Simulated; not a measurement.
# N2Ti2I2F, PBE +U: a self-consistent calculation at fixed positions

Program: an electronic-structure code (development build), plane waves with its own PAW datasets. The cell is a crystal's, with a point defect. It was generated, and needn't be a real material.

## Input

Lengths are in Å, energies in eV and positions fractional. Keys for the starting density, mixing and convergence are left out.

```yaml
crystal:
  lattice:
    - [4.047782, 0.002928, -0.000304]
    - [0.002611, 3.607869, 0.001393]
    - [-0.00069, 0.003549, 9.200538]
  atoms:
    - { symbol: "N", position: [0.98695, 0.051244, 0.982019], spin: 0.0 }
    - { symbol: "N", position: [0.484288, 0.505865, 0.028199], spin: 0.0 }
    - { symbol: Ti, position: [0.960289, 0.505971, 0.059451], spin: 1.0 }
    - { symbol: Ti, position: [0.48479, 0.968236, 0.914448], spin: 1.0 }
    - { symbol: I, position: [0.016571, 0.977173, 0.304341], spin: 0.0 }
    - { symbol: I, position: [0.478577, 0.450808, 0.700849], spin: 0.0 }
    - { symbol: F, position: [0.510743, 0.425522, 0.373093], spin: 0.0 }
kpoints:
  mp_grid: { grid: [5, 5, 2], shift: [0.0, 0.5, 0.0] }
magnetization:
  spin_polarized: true
scf:
  occupations: { method: fermi_dirac }
hamiltonian:
  pseudopotentials: { kind: paw }
  xc: pbe
  hubbard:
    projectors: all-electron-ortho-atomic
    sites: [{ species: Ti, l: d, u_eff: 5.12 }]
basis:
  ecutwfc: 420
```

## Result

- Free energy: -21595.7613 eV per cell, -3085.1088 eV per atom (its zero depends on the PAW datasets)
- Energy extrapolated to zero smearing: -21595.7264 eV per cell
- Valence electrons: 75
- k-points at the start of the run: 26
- Spin: collinear
- Total spin moment of the cell: about 0.8 μB

Electrons near each atom are the smooth valence density's integral over a sphere (radii in Å: N 1.02, Ti 1.40, I 1.40, F 0.96). The spheres may overlap, only waves up to 11 Å⁻¹ are summed, and the values aren't ionic charges. The spin moments are the program's own, from other spheres that don't overlap.

| Atom | Electrons | Spin moment, μB |
|---|---|---|
| N 1 | 5.08 | 0.01 |
| N 2 | 4.99 | 0.01 |
| Ti 3 | 11.65 | -0.01 |
| Ti 4 | 11.20 | 0.00 |
| I 5 | 14.97 | 0.28 |
| I 6 | 15.20 | 0.00 |
| F 7 | 6.57 | 0.26 |

Long-wave Fourier components of the smooth valence density, as its integral over the cell times exp(-iG·r), in electrons:

| h k l | d, Å | Re | Im |
|---|---|---|---|
| 0 0 1 | 9.200 | 14.5 | -3.43 |
| 0 0 2 | 4.600 | -1.81 | 8.36 |
| 1 0 0 | 4.048 | -6.42 | -1.28 |
| 1 0 -1 | 3.705 | 2.57 | 25.7 |
| 1 0 1 | 3.705 | 5.94 | -22.1 |
| 0 1 0 | 3.608 | -5.39 | -3.78 |
| 0 1 1 | 3.360 | 4.72 | -6.02 |
| 0 1 -1 | 3.358 | -0.02 | 11.7 |
| 0 0 3 | 3.067 | 30.2 | -4.58 |
| 1 0 -2 | 3.039 | 1.27 | 5.39 |
| 1 0 2 | 3.039 | 3.54 | 0.45 |
| 0 1 2 | 2.840 | -2.41 | 20.2 |
| 0 1 -2 | 2.838 | -0.74 | -17.6 |
| 1 1 0 | 2.695 | 15.9 | 2.42 |

This state isn't known to be the ground state.
